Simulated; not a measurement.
# C8Sc6Ir2, r2SCAN: a self-consistent calculation at fixed positions

Program: an electronic-structure code (development build), plane waves with its own PAW datasets. The cell is strained, with displaced atoms. It was generated, and needn't be a real material.

## Input

Lengths are in Å, energies in eV and positions fractional. Keys for the starting density, mixing and convergence are left out.

```yaml
crystal:
  lattice:
    - [5.659772, -0.016425, 0.006498]
    - [2.847838, -6.177263, 0.0203]
    - [1.491902, 0.010695, -5.449929]
  atoms:
    - { symbol: C, position: [0.291273, 0.277657, 0.920816] }
    - { symbol: C, position: [0.471786, 0.258725, 0.069244] }
    - { symbol: C, position: [0.690961, 0.753053, 0.076687] }
    - { symbol: C, position: [0.557295, 0.72713, 0.907289] }
    - { symbol: C, position: [0.020042, 0.759741, 0.4325] }
    - { symbol: C, position: [0.208677, 0.761177, 0.584825] }
    - { symbol: C, position: [0.944105, 0.250953, 0.574487] }
    - { symbol: C, position: [0.788865, 0.243381, 0.435795] }
    - { symbol: Sc, position: [0.198961, 0.626397, 0.008337] }
    - { symbol: Sc, position: [0.812875, 0.369416, 0.010094] }
    - { symbol: Sc, position: [0.28988, 0.397219, 0.498154] }
    - { symbol: Sc, position: [0.691802, 0.59285, 0.520379] }
    - { symbol: Sc, position: [0.781864, 0.000255, 0.769714] }
    - { symbol: Sc, position: [0.212485, 0.00037, 0.261146] }
    - { symbol: Ir, position: [0.261412, 0.998842, 0.736686] }
    - { symbol: Ir, position: [0.743101, 0.994101, 0.290975] }
kpoints:
  mp_grid: { grid: [4, 3, 4], shift: [0.0, 0.0, 0.0] }
magnetization:
  spin_polarized: false
scf:
  occupations: { method: fermi_dirac }
  lower_state_search: "off"
hamiltonian:
  pseudopotentials: { kind: paw }
  xc: r2scan
basis:
  ecutwfc: 500
```

## Result

- Free energy: -38762.5761 eV per cell, -2422.6610 eV per atom (its zero depends on the PAW datasets)
- Energy extrapolated to zero smearing: -38762.5066 eV per cell
- Valence electrons: 132
- k-points at the start of the run: 26
- Spin: not polarised

Electrons near each atom are the smooth valence density's integral over a sphere (radii in Å: C 1.06, Sc 1.40, Ir 1.40). The spheres may overlap, only waves up to 11 Å⁻¹ are summed, and the values aren't ionic charges.

| Atom | Electrons |
|---|---|
| C 1 | 4.05 |
| C 2 | 4.10 |
| C 3 | 4.05 |
| C 4 | 4.14 |
| C 5 | 4.16 |
| C 6 | 4.10 |
| C 7 | 4.39 |
| C 8 | 4.42 |
| Sc 9 | 9.80 |
| Sc 10 | 9.79 |
| Sc 11 | 9.71 |
| Sc 12 | 9.87 |
| Sc 13 | 9.99 |
| Sc 14 | 9.94 |
| Ir 15 | 16.31 |
| Ir 16 | 16.42 |

Long-wave Fourier components of the smooth valence density, as its integral over the cell times exp(-iG·r), in electrons:

| h k l | d, Å | Re | Im |
|---|---|---|---|
| 0 1 0 | 6.169 | 19.5 | -0.01 |
| 0 0 1 | 5.452 | -4.56 | 1.44 |
| 1 1 0 | 5.006 | 5.16 | -0.20 |
| 1 0 0 | 4.980 | 2.64 | 0.79 |
| 1 1 1 | 4.224 | 14.0 | -0.36 |
| 1 0 1 | 4.221 | 9.94 | -2.31 |
| 0 1 -1 | 4.096 | -2.75 | 0.34 |
| 0 1 1 | 4.074 | -3.80 | -0.18 |
| 1 1 -1 | 3.314 | -12.4 | 0.24 |
| 1 0 -1 | 3.301 | -12.7 | 0.31 |
| 1 2 0 | 3.296 | 0.73 | 0.84 |
| 1 -1 0 | 3.274 | 1.24 | 1.20 |
| 0 2 0 | 3.084 | 18.2 | 2.05 |
| 1 2 1 | 3.036 | -7.67 | 0.59 |

This state isn't known to be the ground state.
